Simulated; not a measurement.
# CsP3Zn4, PBEsol: a self-consistent calculation at fixed positions

Program: an electronic-structure code (development build), plane waves with its own PAW datasets. The cell is a known structure type with other elements put in, at an estimated volume, with no exact symmetry. It was generated, and needn't be a real material.

## Input

Lengths are in Å, energies in eV and positions fractional. Keys for the starting density, mixing and convergence are left out.

```yaml
crystal:
  lattice:
    - [3.89463689, -0.0105924, -0.087741]
    - [-0.0105924, 3.80517885, 0.01670637]
    - [-0.22191565, 0.04225432, 10.21455569]
  atoms:
    - { symbol: Cs, position: [0.996772, 0.998918, 0.494844] }
    - { symbol: P, position: [0.496299, 0.483522, 0.279113] }
    - { symbol: P, position: [0.465404, 0.490649, 0.731054] }
    - { symbol: P, position: [0.014355, 0.008728, 0.999349] }
    - { symbol: Zn, position: [0.974075, 0.50528, 0.151789] }
    - { symbol: Zn, position: [0.490664, 0.005263, 0.15418] }
    - { symbol: Zn, position: [0.981298, 0.503911, 0.839345] }
    - { symbol: Zn, position: [0.491849, 0.011118, 0.834567] }
kpoints:
  mp_grid: { grid: [5, 5, 2], shift: [0.0, 0.0, 0.5] }
magnetization:
  spin_polarized: false
scf:
  occupations: { method: gaussian, width: 0.1357 }
  lower_state_search: "off"
hamiltonian:
  pseudopotentials: { kind: paw }
  xc: pbesol
basis:
  ecutwfc: 420
```

## Result

- Free energy: -20931.1162 eV per cell, -2616.3895 eV per atom (its zero depends on the PAW datasets)
- Energy extrapolated to zero smearing: -20931.1162 eV per cell
- Valence electrons: 72
- k-points at the start of the run: 25
- Spin: not polarised

Electrons near each atom are the smooth valence density's integral over a sphere (radii in Å: Cs 1.40, P 1.39, Zn 1.40). The spheres may overlap, only waves up to 11 Å⁻¹ are summed, and the values aren't ionic charges.

| Atom | Electrons |
|---|---|
| Cs 1 | 6.69 |
| P 2 | 4.77 |
| P 3 | 5.06 |
| P 4 | 4.79 |
| Zn 5 | 11.62 |
| Zn 6 | 11.69 |
| Zn 7 | 11.73 |
| Zn 8 | 11.81 |

Long-wave Fourier components of the smooth valence density, as its integral over the cell times exp(-iG·r), in electrons:

| h k l | d, Å | Re | Im |
|---|---|---|---|
| 0 0 1 | 10.207 | 20.4 | 0.57 |
| 0 0 2 | 5.103 | -14.1 | -0.22 |
| 1 0 0 | 3.892 | 1.44 | 0.76 |
| 0 1 0 | 3.805 | 1.50 | -1.00 |
| 1 0 -1 | 3.691 | -1.34 | 0.77 |
| 1 0 1 | 3.584 | 0.26 | 0.53 |
| 0 1 1 | 3.575 | -0.87 | -0.43 |
| 0 1 -1 | 3.556 | -1.37 | -0.18 |
| 0 0 3 | 3.402 | -34.5 | -3.86 |
| 1 0 -2 | 3.163 | 9.72 | -0.33 |
| 0 1 2 | 3.063 | 8.30 | 0.25 |
| 0 1 -2 | 3.038 | 7.40 | 0.60 |
| 1 0 2 | 3.031 | 9.34 | 0.01 |
| 1 -1 0 | 2.728 | -24.8 | -4.31 |

This state isn't known to be the ground state.
